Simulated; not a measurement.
# Y2Pr2Cs2Se6, r2SCAN: a self-consistent calculation at fixed positions

Program: an electronic-structure code (development build), plane waves with its own PAW datasets. The cell is disordered. It was generated, and needn't be a real material.

## Input

Lengths are in Å, energies in eV and positions fractional. Keys for the starting density, mixing and convergence are left out.

```yaml
crystal:
  lattice:
    - [7.00357, 0.471987, 1.051342]
    - [0.790647, 7.570195, -1.259642]
    - [-0.256756, 0.342193, 7.715999]
  atoms:
    - { symbol: "Y", position: [0.815809, 0.469358, 0.674541] }
    - { symbol: "Y", position: [0.602681, 0.129174, 0.811541] }
    - { symbol: Pr, position: [0.157607, 0.540084, 0.962897] }
    - { symbol: Pr, position: [0.85934, 0.833719, 0.447483] }
    - { symbol: Cs, position: [0.125082, 0.003327, 0.821515] }
    - { symbol: Cs, position: [0.634309, 0.50409, 0.161169] }
    - { symbol: Se, position: [0.772829, 0.071521, 0.162912] }
    - { symbol: Se, position: [0.46652, 0.928172, 0.122992] }
    - { symbol: Se, position: [0.060029, 0.412221, 0.31979] }
    - { symbol: Se, position: [0.115609, 0.069138, 0.261025] }
    - { symbol: Se, position: [0.304312, 0.822045, 0.405708] }
    - { symbol: Se, position: [0.2483, 0.546372, 0.560155] }
kpoints:
  mp_grid: { grid: [3, 3, 3], shift: [0.5, 0.0, 0.5] }
magnetization:
  spin_polarized: false
scf:
  occupations: { method: fermi_dirac }
  lower_state_search: standard
hamiltonian:
  pseudopotentials: { kind: paw }
  xc: r2scan
basis:
  ecutwfc: 500
```

## Result

- Free energy: -65855.7125 eV per cell, -5487.9760 eV per atom (its zero depends on the PAW datasets)
- Energy extrapolated to zero smearing: -65855.2230 eV per cell
- Valence electrons: 162
- k-points at the start of the run: 14
- Spin: not polarised

Electrons near each atom are the smooth valence density's integral over a sphere (radii in Å: Y 1.40, Pr 1.40, Cs 1.40, Se 1.40). The spheres may overlap, only waves up to 11 Å⁻¹ are summed, and the values aren't ionic charges.

| Atom | Electrons |
|---|---|
| Y 1 | 8.77 |
| Y 2 | 8.75 |
| Pr 3 | 10.36 |
| Pr 4 | 10.39 |
| Cs 5 | 6.72 |
| Cs 6 | 6.72 |
| Se 7 | 15.04 |
| Se 8 | 15.03 |
| Se 9 | 15.08 |
| Se 10 | 15.06 |
| Se 11 | 15.05 |
| Se 12 | 14.97 |

Long-wave Fourier components of the smooth valence density, as its integral over the cell times exp(-iG·r), in electrons:

| h k l | d, Å | Re | Im |
|---|---|---|---|
| 0 0 1 | 7.596 | -8.58 | -38.0 |
| 0 1 0 | 7.559 | 12.0 | 7.27 |
| 1 0 0 | 6.958 | 17.0 | -18.8 |
| 0 1 -1 | 5.785 | 17.5 | 8.10 |
| 1 1 0 | 5.581 | 1.40 | 0.39 |
| 1 0 1 | 5.525 | -22.1 | 8.05 |
| 0 1 1 | 5.013 | 19.9 | -40.7 |
| 1 0 -1 | 4.811 | -9.88 | 24.6 |
| 1 -1 0 | 4.756 | -31.9 | 23.8 |
| 1 1 1 | 4.510 | -25.9 | 2.41 |
| 1 1 -1 | 4.485 | 14.4 | -2.08 |
| 1 -1 1 | 4.413 | 12.5 | -1.79 |
| 0 0 2 | 3.798 | -12.8 | -2.50 |
| 0 2 0 | 3.780 | 48.8 | 3.17 |

This state isn't known to be the ground state.
